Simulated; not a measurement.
# TeO2La2, revPBE: a self-consistent calculation at fixed positions

Program: an electronic-structure code (development build), plane waves with its own PAW datasets. The cell is disordered. It was generated, and needn't be a real material.

## Input

Lengths are in Å, energies in eV and positions fractional. Keys for the starting density, mixing and convergence are left out.

```yaml
crystal:
  lattice:
    - [5.706201, 1.262015, 0.366884]
    - [0.129317, 4.173512, 0.57405]
    - [0.365669, -0.203261, 4.854003]
  atoms:
    - { symbol: Te, position: [0.568405, 0.506535, 0.295113] }
    - { symbol: O, position: [0.877958, 0.788518, 0.152406] }
    - { symbol: O, position: [0.140592, 0.736226, 0.536754] }
    - { symbol: La, position: [0.898342, 0.319868, 0.775269] }
    - { symbol: La, position: [0.449683, 0.984031, 0.749456] }
kpoints:
  mp_grid: { grid: [3, 5, 4], shift: [0.0, 0.0, 0.5] }
magnetization:
  spin_polarized: false
scf:
  occupations: { method: fermi_dirac }
  lower_state_search: "off"
hamiltonian:
  pseudopotentials: { kind: paw }
  xc: revpbe
basis:
  ecutwfc: 420
```

## Result

- Free energy: -20637.5688 eV per cell, -4127.5138 eV per atom (its zero depends on the PAW datasets)
- Energy extrapolated to zero smearing: -20637.4975 eV per cell
- Valence electrons: 50
- k-points at the start of the run: 30
- Spin: not polarised

Electrons near each atom are the smooth valence density's integral over a sphere (radii in Å: Te 1.40, O 0.95, La 1.40). The spheres may overlap, only waves up to 11 Å⁻¹ are summed, and the values aren't ionic charges.

| Atom | Electrons |
|---|---|
| Te 1 | 14.22 |
| O 2 | 5.42 |
| O 3 | 5.46 |
| La 4 | 8.28 |
| La 5 | 8.33 |

Long-wave Fourier components of the smooth valence density, as the integral over the cell of the density times exp(-iG·r), in electrons:

| h k l | d, Å | Re | Im |
|---|---|---|---|
| 1 0 0 | 5.635 | -5.78 | 7.45 |
| 0 0 1 | 4.822 | -4.68 | -1.38 |
| 0 1 0 | 4.070 | -7.48 | 6.01 |
| 1 0 1 | 3.872 | 9.38 | 11.9 |
| 1 1 0 | 3.761 | 7.18 | -4.72 |
| 1 0 -1 | 3.485 | -4.08 | -1.34 |
| 0 1 1 | 3.219 | 10.0 | 8.37 |
| 1 1 1 | 3.178 | -2.49 | -9.14 |
| 0 1 -1 | 3.011 | -2.83 | -12.7 |
| 1 -1 0 | 2.974 | 1.29 | -7.50 |
| 2 0 0 | 2.817 | 9.19 | -1.29 |
| 1 1 -1 | 2.791 | -9.72 | 7.40 |
| 2 1 0 | 2.635 | -0.37 | 7.41 |
| 2 0 1 | 2.554 | -6.69 | 6.09 |

This state isn't known to be the ground state.
